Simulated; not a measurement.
# O4H2Fe2, r2SCAN +U: a self-consistent calculation at fixed positions

Program: an electronic-structure code (development build), plane waves with its own PAW datasets. The cell is a known structure type with other elements put in, at an estimated volume. It was generated, and needn't be a real material.

## Input

Lengths are in Å, energies in eV and positions fractional. Keys for the starting density, mixing and convergence are left out.

```yaml
crystal:
  lattice:
    - [4.81665216, 0.0, 0.0]
    - [0.0, 4.28190764, 0.0]
    - [0.0, 0.0, 2.92873805]
  atoms:
    - { symbol: O, position: [0.616, 0.991, 0.0] }
    - { symbol: O, position: [0.116, 0.009, 0.5] }
    - { symbol: H, position: [0.492, 0.178, 0.0] }
    - { symbol: H, position: [0.992, 0.822, 0.5] }
    - { symbol: Fe, position: [0.0, 0.25, 0.0] }
    - { symbol: Fe, position: [0.5, 0.75, 0.5] }
    - { symbol: O, position: [0.306, 0.486, 0.0] }
    - { symbol: O, position: [0.806, 0.514, 0.5] }
kpoints:
  mp_grid: { grid: [4, 4, 6], shift: [0.0, 0.0, 0.5] }
magnetization:
  spin_polarized: true
scf:
  occupations: { method: fermi_dirac, width: 0.0148 }
hamiltonian:
  pseudopotentials: { kind: paw }
  xc: r2scan
  hubbard:
    projectors: all-electron-ortho-atomic
    sites: [{ species: Fe, l: d, u_eff: 2.1 }]
basis:
  ecutwfc: 500
```

## Result

- Free energy: -11276.2548 eV per cell, -1409.5319 eV per atom (its zero depends on the PAW datasets)
- Energy extrapolated to zero smearing: -11276.2548 eV per cell
- Valence electrons: 58
- k-points at the start of the run: 48 (the crystal's symmetry wasn't imposed)
- Spin: collinear
- Total spin moment of the cell: about 0.0 μB

Electrons near each atom are the smooth valence density's integral over a sphere (radii in Å: O 0.95, H 0.66, Fe 1.40). The spheres may overlap, only waves up to 11 Å⁻¹ are summed, and the values aren't ionic charges. The spin moments are the program's own, from other spheres that don't overlap.

| Atom | Electrons | Spin moment, μB |
|---|---|---|
| O 1 | 6.03 | -0.06 |
| O 2 | 6.03 | 0.06 |
| H 3 | 1.01 | 0.00 |
| H 4 | 1.01 | 0.00 |
| Fe 5 | 16.44 | 3.69 |
| Fe 6 | 16.44 | -3.69 |
| O 7 | 5.81 | 0.03 |
| O 8 | 5.81 | -0.03 |

Long-wave Fourier components of the smooth valence density, as its integral over the cell times exp(-iG·r), in electrons:

| h k l | d, Å | Re | Im |
|---|---|---|---|
| 0 1 0 | 4.282 | 0.48 | 0.00 |
| 1 1 0 | 3.200 | -1.17 | -22.2 |
| 1 -1 0 | 3.200 | 1.17 | 22.2 |
| 1 0 1 | 2.502 | 10.5 | -2.22 |
| 1 0 -1 | 2.502 | 10.5 | -2.22 |
| 0 1 1 | 2.417 | 0.00 | -20.5 |
| 0 1 -1 | 2.417 | 0.00 | -20.5 |
| 2 0 0 | 2.408 | 15.4 | -2.64 |
| 1 1 1 | 2.160 | -3.11 | 10.9 |
| 1 1 -1 | 2.160 | -3.11 | 10.9 |
| 1 -1 1 | 2.160 | -3.11 | 10.9 |
| 1 -1 -1 | 2.160 | -3.11 | 10.9 |
| 0 2 0 | 2.141 | -4.90 | 0.00 |
| 2 1 0 | 2.099 | 6.04 | -10.7 |

This state isn't known to be the ground state.
